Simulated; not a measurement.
# PtF3, PBE: a self-consistent calculation at fixed positions

Program: an electronic-structure code (development build), plane waves with its own PAW datasets. The cell is a known structure type with other elements put in, at an estimated volume. It was generated, and needn't be a real material.

## Input

Lengths are in Å, energies in eV and positions fractional. Keys for the starting density, mixing and convergence are left out.

```yaml
crystal:
  lattice:
    - [0.0, 2.629265, 2.629265]
    - [2.629265, 0.0, 2.629265]
    - [2.629265, 2.629265, 0.0]
  atoms:
    - { symbol: Pt, position: [0.0, 0.0, 0.0] }
    - { symbol: F, position: [0.5, 0.5, 0.5] }
    - { symbol: F, position: [0.25, 0.25, 0.25] }
    - { symbol: F, position: [0.75, 0.75, 0.75] }
kpoints:
  mp_grid: { grid: [6, 6, 6], shift: [0.0, 0.0, 0.0] }
magnetization:
  spin_polarized: false
scf:
  occupations: { method: cold, width: 0.099 }
  lower_state_search: "off"
hamiltonian:
  pseudopotentials: { kind: paw }
  xc: pbe
basis:
  ecutwfc: 420
```

## Result

- Free energy: -14939.8032 eV per cell, -3734.9508 eV per atom (its zero depends on the PAW datasets)
- Energy extrapolated to zero smearing: -14939.8006 eV per cell
- Valence electrons: 39
- k-points at the start of the run: 16
- Spin: not polarised

Electrons near each atom are the smooth valence density's integral over a sphere (radii in Å: Pt 1.40, F 0.96). The spheres may overlap, only waves up to 11 Å⁻¹ are summed, and the values aren't ionic charges.

| Atom | Electrons |
|---|---|
| Pt 1 | 16.44 |
| F 2 | 6.69 |
| F 3 | 6.64 |
| F 4 | 6.64 |

Long-wave Fourier components of the smooth valence density, as its integral over the cell times exp(-iG·r), in electrons:

| h k l | d, Å | Re | Im |
|---|---|---|---|
| 0 0 1 | 3.036 | 5.27 | 0.00 |
| 0 1 0 | 3.036 | 5.27 | 0.00 |
| 1 0 0 | 3.036 | 5.27 | 0.00 |
| 1 1 1 | 3.036 | 5.27 | 0.00 |
| 0 1 1 | 2.629 | 4.56 | 0.00 |
| 1 0 1 | 2.629 | 4.56 | 0.00 |
| 1 1 0 | 2.629 | 4.56 | 0.00 |
| 1 2 1 | 1.859 | 16.6 | 0.00 |
| 2 1 1 | 1.859 | 16.6 | 0.00 |
| 0 1 -1 | 1.859 | 16.6 | 0.00 |
| 1 0 -1 | 1.859 | 16.6 | 0.00 |
| 1 1 2 | 1.859 | 16.6 | 0.00 |
| 1 -1 0 | 1.859 | 16.6 | 0.00 |
| 0 1 2 | 1.585 | 1.05 | 0.00 |

This state isn't known to be the ground state.
